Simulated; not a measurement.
# Hg2Pd2, LDA with spin-orbit coupling: a self-consistent calculation at fixed positions

Program: an electronic-structure code (development build), plane waves with its own PAW datasets. The cell is strained, with displaced atoms. It was generated, and needn't be a real material.

## Input

Lengths are in Å, energies in eV and positions fractional. Keys for the starting density, mixing and convergence are left out.

```yaml
crystal:
  lattice:
    - [4.21365, 0.091791, -0.076322]
    - [0.091791, 4.262254, -0.199728]
    - [-0.066229, -0.173315, 3.743104]
  atoms:
    - { symbol: Hg, position: [0.028374, 0.00104, 0.998139] }
    - { symbol: Pd, position: [0.060427, 0.433205, 0.513018] }
    - { symbol: Pd, position: [0.48997, 0.004746, 0.507678] }
    - { symbol: Hg, position: [0.453755, 0.488076, 0.035774] }
kpoints:
  mp_grid: { grid: [4, 4, 5], shift: [0.0, 0.5, 0.0] }
magnetization:
  noncollinear: true
  spin_orbit: true
scf:
  occupations: { method: fermi_dirac }
hamiltonian:
  pseudopotentials: { kind: paw_fr }
  xc: lda
basis:
  ecutwfc: 420
```

## Result

- Free energy: -40816.0313 eV per cell, -10204.0078 eV per atom (its zero depends on the PAW datasets)
- Energy extrapolated to zero smearing: -40816.0137 eV per cell
- Valence electrons: 76
- k-points at the start of the run: 40
- Spin: spinor wavefunctions, with every site's spin moment under 0.01 μB

Electrons near each atom are the smooth valence density's integral over a sphere (radii in Å: Hg 1.40, Pd 1.40). The spheres may overlap, only waves up to 11 Å⁻¹ are summed, and the values aren't ionic charges.

| Atom | Electrons |
|---|---|
| Hg 1 | 18.83 |
| Pd 2 | 17.56 |
| Pd 3 | 17.41 |
| Hg 4 | 18.88 |

Long-wave Fourier components of the smooth valence density, as its integral over the cell times exp(-iG·r), in electrons:

| h k l | d, Å | Re | Im |
|---|---|---|---|
| 0 1 0 | 4.246 | 1.29 | -7.54 |
| 1 0 0 | 4.209 | -0.59 | -13.4 |
| 0 0 1 | 3.729 | 1.79 | -1.32 |
| 1 1 0 | 3.052 | 0.64 | 1.33 |
| 0 1 -1 | 2.939 | -0.86 | 1.48 |
| 1 -1 0 | 2.930 | 4.65 | 7.67 |
| 1 0 -1 | 2.838 | 1.75 | -3.56 |
| 1 0 1 | 2.747 | 0.99 | 2.32 |
| 0 1 1 | 2.682 | -0.44 | 6.07 |
| 1 1 -1 | 2.473 | 38.0 | 5.68 |
| 1 -1 1 | 2.351 | 34.2 | -8.28 |
| 1 1 1 | 2.264 | 35.8 | -0.79 |
| 1 -1 -1 | 2.260 | 32.6 | -2.27 |
| 0 2 0 | 2.123 | 30.2 | 6.67 |

This state isn't known to be the ground state.
